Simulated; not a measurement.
# ClLuO4Bi2, PBE: a self-consistent calculation at fixed positions

Program: an electronic-structure code (development build), plane waves with its own PAW datasets. The cell is strained, with displaced atoms. It was generated, and needn't be a real material.

## Input

Lengths are in Å, energies in eV and positions fractional. Keys for the starting density, mixing and convergence are left out.

```yaml
crystal:
  lattice:
    - [3.879115, -0.127121, 0.11334]
    - [-0.127121, 3.907703, -0.058501]
    - [0.26254, -0.13551, 8.732588]
  atoms:
    - { symbol: Cl, position: [0.971344, 0.989512, 0.507377] }
    - { symbol: Lu, position: [0.960559, 0.976778, 0.983074] }
    - { symbol: O, position: [0.496724, 0.992239, 0.854621] }
    - { symbol: O, position: [0.978101, 0.470213, 0.846512] }
    - { symbol: O, position: [0.532043, 0.027154, 0.127661] }
    - { symbol: O, position: [0.024882, 0.467931, 0.168597] }
    - { symbol: Bi, position: [0.466552, 0.526666, 0.734633] }
    - { symbol: Bi, position: [0.486964, 0.470889, 0.266489] }
kpoints:
  mp_grid: { grid: [5, 5, 2], shift: [0.5, 0.0, 0.0] }
magnetization:
  spin_polarized: false
scf:
  occupations: { method: methfessel_paxton, width: 0.2287 }
  lower_state_search: "off"
hamiltonian:
  pseudopotentials: { kind: paw }
  xc: pbe
basis:
  ecutwfc: 420
```

## Result

- Free energy: -42879.1082 eV per cell, -5359.8885 eV per atom (its zero depends on the PAW datasets)
- Energy extrapolated to zero smearing: -42879.1082 eV per cell
- Valence electrons: 86
- k-points at the start of the run: 26
- Spin: not polarised

Electrons near each atom are the smooth valence density's integral over a sphere (radii in Å: Cl 1.28, Lu 1.40, O 0.95, Bi 1.40). The spheres may overlap, only waves up to 11 Å⁻¹ are summed, and the values aren't ionic charges.

| Atom | Electrons |
|---|---|
| Cl 1 | 6.18 |
| Lu 2 | 23.15 |
| O 3 | 5.78 |
| O 4 | 5.77 |
| O 5 | 5.76 |
| O 6 | 5.74 |
| Bi 7 | 12.87 |
| Bi 8 | 12.89 |

Long-wave Fourier components of the smooth valence density, as its integral over the cell times exp(-iG·r), in electrons:

| h k l | d, Å | Re | Im |
|---|---|---|---|
| 0 0 1 | 8.719 | 28.0 | 2.89 |
| 0 0 2 | 4.359 | -1.82 | 4.19 |
| 0 1 0 | 3.900 | 4.91 | 0.39 |
| 1 0 0 | 3.868 | 4.30 | 3.65 |
| 1 0 1 | 3.614 | 14.8 | 6.32 |
| 0 1 -1 | 3.598 | 21.8 | -1.83 |
| 0 1 1 | 3.524 | 13.0 | 3.80 |
| 1 0 -1 | 3.462 | 14.3 | 3.03 |
| 1 0 2 | 2.980 | 31.0 | 10.5 |
| 0 1 -2 | 2.947 | 38.4 | 0.83 |
| 0 0 3 | 2.906 | 1.21 | 5.74 |
| 0 1 2 | 2.868 | 35.5 | 6.04 |
| 1 -1 0 | 2.839 | 16.7 | 6.06 |
| 1 0 -2 | 2.814 | 31.7 | 3.31 |

This state isn't known to be the ground state.
